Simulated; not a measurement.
# Cr2Si2O6, r2SCAN: a self-consistent calculation at fixed positions

Program: an electronic-structure code (development build), plane waves with its own PAW datasets. The cell is a known structure type with other elements put in, at an estimated volume. It was generated, and needn't be a real material.

## Input

Lengths are in Å, energies in eV and positions fractional. Keys for the starting density, mixing and convergence are left out.

```yaml
crystal:
  lattice:
    - [0.0, 5.562413, 0.0]
    - [5.118679, -2.781207, 0.0]
    - [0.0, 0.0, -2.533447]
  atoms:
    - { symbol: Cr, position: [0.5, 0.5, 0.0] }
    - { symbol: Cr, position: [0.0, 0.5, 0.0] }
    - { symbol: Si, position: [0.0, 0.0, 0.0] }
    - { symbol: Si, position: [0.5, 0.0, 0.5] }
    - { symbol: O, position: [0.702, 0.0, 0.0] }
    - { symbol: O, position: [0.298, 0.0, 0.0] }
    - { symbol: O, position: [0.336, 0.672, 0.5] }
    - { symbol: O, position: [0.664, 0.328, 0.5] }
    - { symbol: O, position: [0.115, 0.23, 0.5] }
    - { symbol: O, position: [0.885, 0.77, 0.5] }
kpoints:
  mp_grid: { grid: [4, 4, 7], shift: [0.0, 0.0, 0.5] }
magnetization:
  spin_polarized: false
scf:
  occupations: { method: fermi_dirac }
  lower_state_search: "off"
hamiltonian:
  pseudopotentials: { kind: paw }
  xc: r2scan
basis:
  ecutwfc: 500
```

## Result

- Free energy: -11455.4329 eV per cell, -1145.5433 eV per atom (its zero depends on the PAW datasets)
- Energy extrapolated to zero smearing: -11455.3181 eV per cell
- Valence electrons: 72
- k-points at the start of the run: 28
- Spin: not polarised

Electrons near each atom are the smooth valence density's integral over a sphere (radii in Å: Cr 1.40, Si 1.40, O 0.95). The spheres may overlap, only waves up to 11 Å⁻¹ are summed, and the values aren't ionic charges.

| Atom | Electrons |
|---|---|
| Cr 1 | 13.78 |
| Cr 2 | 13.78 |
| Si 3 | 8.15 |
| Si 4 | 8.42 |
| O 5 | 6.23 |
| O 6 | 6.23 |
| O 7 | 5.99 |
| O 8 | 5.99 |
| O 9 | 6.04 |
| O 10 | 6.04 |

Long-wave Fourier components of the smooth valence density, as its integral over the cell times exp(-iG·r), in electrons:

| h k l | d, Å | Re | Im |
|---|---|---|---|
| 0 1 0 | 5.119 | -11.9 | 0.00 |
| 1 0 0 | 4.888 | -0.68 | 0.00 |
| 1 -1 0 | 4.888 | -0.68 | 0.00 |
| 1 1 0 | 2.909 | 1.29 | 0.00 |
| 1 -2 0 | 2.909 | 1.29 | 0.00 |
| 2 -1 0 | 2.781 | -6.36 | 0.00 |
| 0 2 0 | 2.559 | 13.7 | 0.00 |
| 0 0 1 | 2.533 | 8.64 | 0.00 |
| 2 0 0 | 2.444 | 8.13 | 0.00 |
| 2 -2 0 | 2.444 | 8.13 | 0.00 |
| 0 1 1 | 2.271 | -5.41 | 0.00 |
| 0 1 -1 | 2.271 | -5.41 | 0.00 |
| 1 0 1 | 2.249 | -3.34 | 0.00 |
| 1 0 -1 | 2.249 | -3.34 | 0.00 |

This state isn't known to be the ground state.
